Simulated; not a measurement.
# AgBr, HSE06: a self-consistent calculation at fixed positions

Program: an electronic-structure code (development build), plane waves with its own PAW datasets. The cell is a known structure type with other elements put in, then strained and with its atoms displaced. It was generated, and needn't be a real material.

## Input

Lengths are in Å, energies in eV and positions fractional. Keys for the starting density, mixing and convergence are left out.

```yaml
crystal:
  lattice:
    - [0.043725, 2.76469, 2.768897]
    - [2.816282, 0.011727, 2.800895]
    - [2.817251, 2.797657, 0.010758]
  atoms:
    - { symbol: Ag, position: [0.951226, 0.974526, 0.046281] }
    - { symbol: Br, position: [0.493453, 0.534948, 0.466247] }
kpoints:
  mp_grid: { grid: [3, 3, 3], shift: [0, 0, 0] }
magnetization:
  spin_polarized: false
scf:
  occupations: { method: fermi_dirac }
hamiltonian:
  pseudopotentials: { kind: paw }
  xc: hse06
basis:
  ecutwfc: 420
```

## Result

The hybrid ran on the mesh above. Its free energy and density were then corrected to a 6×6×6 mesh, by adding the change that a PBE run showed between the two meshes.

- Free energy: -10379.5007 eV per cell, -5189.7503 eV per atom (its zero depends on the PAW datasets)
- Valence electrons: 26
- k-points at the start of the run: 14
- Spin: not polarised

Electrons near each atom are the smooth valence density's integral over a sphere (radii in Å: Ag 1.40, Br 1.40). The spheres may overlap, only waves up to 11 Å⁻¹ are summed, and the values aren't ionic charges.

| Atom | Electrons |
|---|---|
| Ag 1 | 18.04 |
| Br 2 | 6.23 |

Long-wave Fourier components of the smooth valence density, as its integral over the cell times exp(-iG·r), in electrons:

| h k l | d, Å | Re | Im |
|---|---|---|---|
| 1 1 1 | 3.239 | 9.88 | 2.23 |
| 0 0 1 | 3.223 | 9.59 | -4.51 |
| 0 1 0 | 3.221 | 9.98 | 2.84 |
| 1 0 0 | 3.172 | 9.41 | 3.86 |
| 0 1 1 | 2.794 | 14.4 | -1.59 |
| 1 1 0 | 2.779 | 13.1 | 4.99 |
| 1 0 1 | 2.775 | 14.3 | 0.79 |
| 1 2 1 | 1.986 | 8.64 | 2.64 |
| 1 1 2 | 1.985 | 9.02 | -0.79 |
| 0 1 -1 | 1.971 | 8.10 | 3.34 |
| 2 1 1 | 1.956 | 7.93 | 3.87 |
| 1 0 -1 | 1.956 | 7.43 | 4.51 |
| 1 -1 0 | 1.953 | 8.72 | 1.36 |
| 1 2 2 | 1.697 | 6.40 | 0.30 |

This state isn't known to be the ground state.
